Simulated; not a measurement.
# Ir4B4Y2, PBE: a self-consistent calculation at fixed positions

Program: an electronic-structure code (development build), plane waves with its own PAW datasets. The cell is a known structure type with other elements put in, then strained and with its atoms displaced. It was generated, and needn't be a real material.

## Input

Lengths are in Å, energies in eV and positions fractional. Keys for the starting density, mixing and convergence are left out.

```yaml
crystal:
  lattice:
    - [0.014961, 4.701477, 2.989962]
    - [-0.037944, -4.676444, 2.949712]
    - [5.664045, 0.01847, -2.991481]
  atoms:
    - { symbol: Ir, position: [0.770851, 0.540244, 0.035501] }
    - { symbol: Ir, position: [0.028427, 0.752754, 0.548996] }
    - { symbol: Ir, position: [0.288901, 0.519802, 0.008302] }
    - { symbol: Ir, position: [0.946681, 0.209485, 0.449752] }
    - { symbol: B, position: [0.686519, 0.765778, 0.237094] }
    - { symbol: B, position: [0.028092, 0.468664, 0.250177] }
    - { symbol: B, position: [0.253923, 0.217034, 0.77275] }
    - { symbol: B, position: [0.927067, 0.563088, 0.743566] }
    - { symbol: "Y", position: [0.395202, 0.166469, 0.309627] }
    - { symbol: "Y", position: [0.649972, 0.862729, 0.743177] }
kpoints:
  mp_grid: { grid: [4, 4, 3], shift: [0.0, 0.0, 0.0] }
magnetization:
  spin_polarized: false
scf:
  occupations: { method: fermi_dirac }
  lower_state_search: "off"
hamiltonian:
  pseudopotentials: { kind: paw }
  xc: pbe
basis:
  ecutwfc: 420
```

## Result

- Free energy: -56065.8791 eV per cell, -5606.5879 eV per atom (its zero depends on the PAW datasets)
- Energy extrapolated to zero smearing: -56065.8033 eV per cell
- Valence electrons: 102
- k-points at the start of the run: 26
- Spin: not polarised

Electrons near each atom are the smooth valence density's integral over a sphere (radii in Å: Ir 1.40, B 1.15, Y 1.40). The spheres may overlap, only waves up to 11 Å⁻¹ are summed, and the values aren't ionic charges.

| Atom | Electrons |
|---|---|
| Ir 1 | 16.53 |
| Ir 2 | 16.47 |
| Ir 3 | 16.53 |
| Ir 4 | 16.24 |
| B 5 | 3.74 |
| B 6 | 3.14 |
| B 7 | 3.24 |
| B 8 | 3.14 |
| Y 9 | 8.80 |
| Y 10 | 8.80 |

Long-wave Fourier components of the smooth valence density, as its integral over the cell times exp(-iG·r), in electrons:

| h k l | d, Å | Re | Im |
|---|---|---|---|
| 0 0 1 | 5.652 | -2.04 | -3.50 |
| 1 -1 0 | 4.689 | 3.44 | -0.30 |
| 1 0 -1 | 4.602 | -20.6 | -2.27 |
| 1 0 0 | 4.600 | 17.0 | 4.26 |
| 0 1 -1 | 4.593 | -14.5 | 2.16 |
| 0 1 0 | 4.550 | -17.2 | 5.08 |
| 1 -1 1 | 3.629 | 2.14 | 2.91 |
| 1 -1 -1 | 3.589 | 8.97 | 1.67 |
| 0 1 -2 | 3.027 | -36.6 | -5.53 |
| 1 0 -2 | 3.018 | 14.8 | 1.37 |
| 1 0 1 | 3.016 | -20.0 | 0.45 |
| 0 1 1 | 2.991 | -34.5 | 7.82 |
| 1 1 -1 | 2.970 | 0.37 | -0.75 |
| 0 0 2 | 2.826 | 19.4 | -2.00 |

This state isn't known to be the ground state.
